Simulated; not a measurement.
# Se4As4I4, a composed functional: a self-consistent calculation at fixed positions

Program: an electronic-structure code (development build), plane waves with its own PAW datasets. The cell is a crystal's, with a point defect. It was generated, and needn't be a real material.

## Input

Lengths are in Å, energies in eV and positions fractional. Keys for the starting density, mixing and convergence are left out.

```yaml
crystal:
  lattice:
    - [9.071143, -0.092324, 0.139516]
    - [-0.043755, 4.117572, -0.018712]
    - [-0.523129, -0.036674, 9.706088]
  atoms:
    - { symbol: Se, position: [0.096161, 0.035956, 0.164982] }
    - { symbol: As, position: [0.40459, 0.550382, 0.316305] }
    - { symbol: Se, position: [0.912043, 0.955912, 0.813399] }
    - { symbol: Se, position: [0.59618, 0.488776, 0.669614] }
    - { symbol: I, position: [0.254302, 0.477311, 0.913792] }
    - { symbol: I, position: [0.226987, 0.992994, 0.566135] }
    - { symbol: I, position: [0.739822, 0.49543, 0.076729] }
    - { symbol: I, position: [0.776935, 0.990012, 0.433637] }
    - { symbol: Se, position: [0.351659, 0.146378, 0.147707] }
    - { symbol: As, position: [0.151277, 0.671802, 0.365108] }
    - { symbol: As, position: [0.650372, 0.843664, 0.879881] }
    - { symbol: As, position: [0.877871, 0.375127, 0.629962] }
kpoints:
  mp_grid: { grid: [2, 5, 2], shift: [0.0, 0.5, 0.0] }
magnetization:
  spin_polarized: false
scf:
  occupations: { method: fermi_dirac }
  lower_state_search: "off"
hamiltonian:
  pseudopotentials: { kind: paw }
  xc: { exchange: slater, correlation: pbe }
basis:
  ecutwfc: 420
```

## Result

- Free energy: -69507.5026 eV per cell, -5792.2919 eV per atom (its zero depends on the PAW datasets)
- Energy extrapolated to zero smearing: -69507.4859 eV per cell
- Valence electrons: 192
- k-points at the start of the run: 12
- Spin: not polarised

Electrons near each atom are the smooth valence density's integral over a sphere (radii in Å: Se 1.40, As 1.40, I 1.40). The spheres may overlap, only waves up to 11 Å⁻¹ are summed, and the values aren't ionic charges.

| Atom | Electrons |
|---|---|
| Se 1 | 14.87 |
| As 2 | 13.93 |
| Se 3 | 14.85 |
| Se 4 | 14.78 |
| I 5 | 14.98 |
| I 6 | 15.06 |
| I 7 | 15.04 |
| I 8 | 15.02 |
| Se 9 | 14.94 |
| As 10 | 14.05 |
| As 11 | 13.84 |
| As 12 | 13.76 |

Long-wave Fourier components of the smooth valence density, as the integral over the cell of the density times exp(-iG·r), in electrons:

| h k l | d, Å | Re | Im |
|---|---|---|---|
| 0 0 1 | 9.713 | -0.51 | -0.64 |
| 1 0 0 | 9.064 | 5.83 | -2.50 |
| 1 0 -1 | 6.758 | 26.7 | -3.50 |
| 1 0 1 | 6.503 | -40.6 | 3.65 |
| 0 0 2 | 4.856 | -4.50 | -3.77 |
| 2 0 0 | 4.532 | -42.5 | -0.28 |
| 1 0 -2 | 4.351 | 0.46 | 5.23 |
| 1 0 2 | 4.213 | 3.40 | 4.42 |
| 2 0 -1 | 4.169 | -4.24 | -7.48 |
| 0 1 0 | 4.117 | 1.08 | 4.39 |
| 2 0 1 | 4.048 | 0.18 | 1.04 |
| 0 1 -1 | 3.802 | -2.07 | 0.01 |
| 0 1 1 | 3.779 | -5.09 | -8.33 |
| 1 -1 0 | 3.779 | 30.7 | -2.57 |

This state isn't known to be the ground state.
